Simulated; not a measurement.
# Ti2Gd2Si2, r2SCAN +U: a self-consistent calculation at fixed positions

Program: an electronic-structure code (development build), plane waves with its own PAW datasets. The cell matches entry 1521559 of the Crystallography Open Database, at 0.999 times its volume per atom.

## Input

Lengths are in Å, energies in eV and positions fractional. Keys for the starting density, mixing and convergence are left out.

```yaml
crystal:
  lattice:
    - [4.04416299, 0.0, 0.0]
    - [0.0, 4.04416299, 0.0]
    - [0.0, 0.0, 7.6365312]
  atoms:
    - { symbol: Ti, position: [0.75, 0.25, 0.0], spin: 1.0 }
    - { symbol: Ti, position: [0.25, 0.75, 0.0], spin: -1.0 }
    - { symbol: Gd, position: [0.25, 0.25, 0.651], spin: 7.0 }
    - { symbol: Gd, position: [0.75, 0.75, 0.349], spin: -7.0 }
    - { symbol: Si, position: [0.25, 0.25, 0.244] }
    - { symbol: Si, position: [0.75, 0.75, 0.756] }
kpoints:
  mp_grid: { grid: [5, 5, 3], shift: [0.0, 0.0, 0.5] }
magnetization:
  spin_polarized: true
scf:
  occupations: { method: fermi_dirac }
hamiltonian:
  pseudopotentials: { kind: paw }
  xc: r2scan
  hubbard:
    projectors: all-electron-ortho-atomic
    sites:
      - { species: Gd, l: f, u_eff: 2.73 }
      - { species: Ti, l: d, u_eff: 6.33 }
basis:
  ecutwfc: 500
```

## Result

- Free energy: -24975.0099 eV per cell, -4162.5016 eV per atom (its zero depends on the PAW datasets)
- Energy extrapolated to zero smearing: -24974.9946 eV per cell
- Valence electrons: 68
- k-points at the start of the run: 18
- Spin: collinear
- Total spin moment of the cell: about 16.0 μB

Electrons near each atom are the smooth valence density's integral over a sphere (radii in Å: Ti 1.40, Gd 1.40, Si 1.40). The spheres may overlap, only waves up to 11 Å⁻¹ are summed, and the values aren't ionic charges. The spin moments are the program's own, from other spheres that don't overlap.

| Atom | Electrons | Spin moment, μB |
|---|---|---|
| Ti 1 | 10.93 | 1.76 |
| Ti 2 | 10.84 | -1.51 |
| Gd 3 | 15.75 | 7.31 |
| Gd 4 | 15.75 | 7.31 |
| Si 5 | 3.53 | -0.17 |
| Si 6 | 3.53 | -0.17 |

Long-wave Fourier components of the smooth valence density, as its integral over the cell times exp(-iG·r), in electrons:

| h k l | d, Å | Re | Im |
|---|---|---|---|
| 0 0 1 | 7.636 | 3.18 | 0.00 |
| 0 1 0 | 4.044 | 0.00 | -0.10 |
| 1 0 0 | 4.044 | 0.00 | 0.10 |
| 0 0 2 | 3.818 | 5.20 | 0.00 |
| 0 1 1 | 3.574 | 15.8 | -0.04 |
| 0 1 -1 | 3.574 | -15.8 | -0.04 |
| 1 0 1 | 3.574 | 15.8 | 0.04 |
| 1 0 -1 | 3.574 | -15.8 | 0.04 |
| 1 1 0 | 2.860 | -7.69 | 0.00 |
| 1 -1 0 | 2.860 | 7.69 | 0.00 |
| 0 1 2 | 2.776 | -18.5 | -0.08 |
| 0 1 -2 | 2.776 | 18.5 | -0.08 |
| 1 0 2 | 2.776 | -18.5 | 0.08 |
| 1 0 -2 | 2.776 | 18.5 | 0.08 |

This state isn't known to be the ground state.
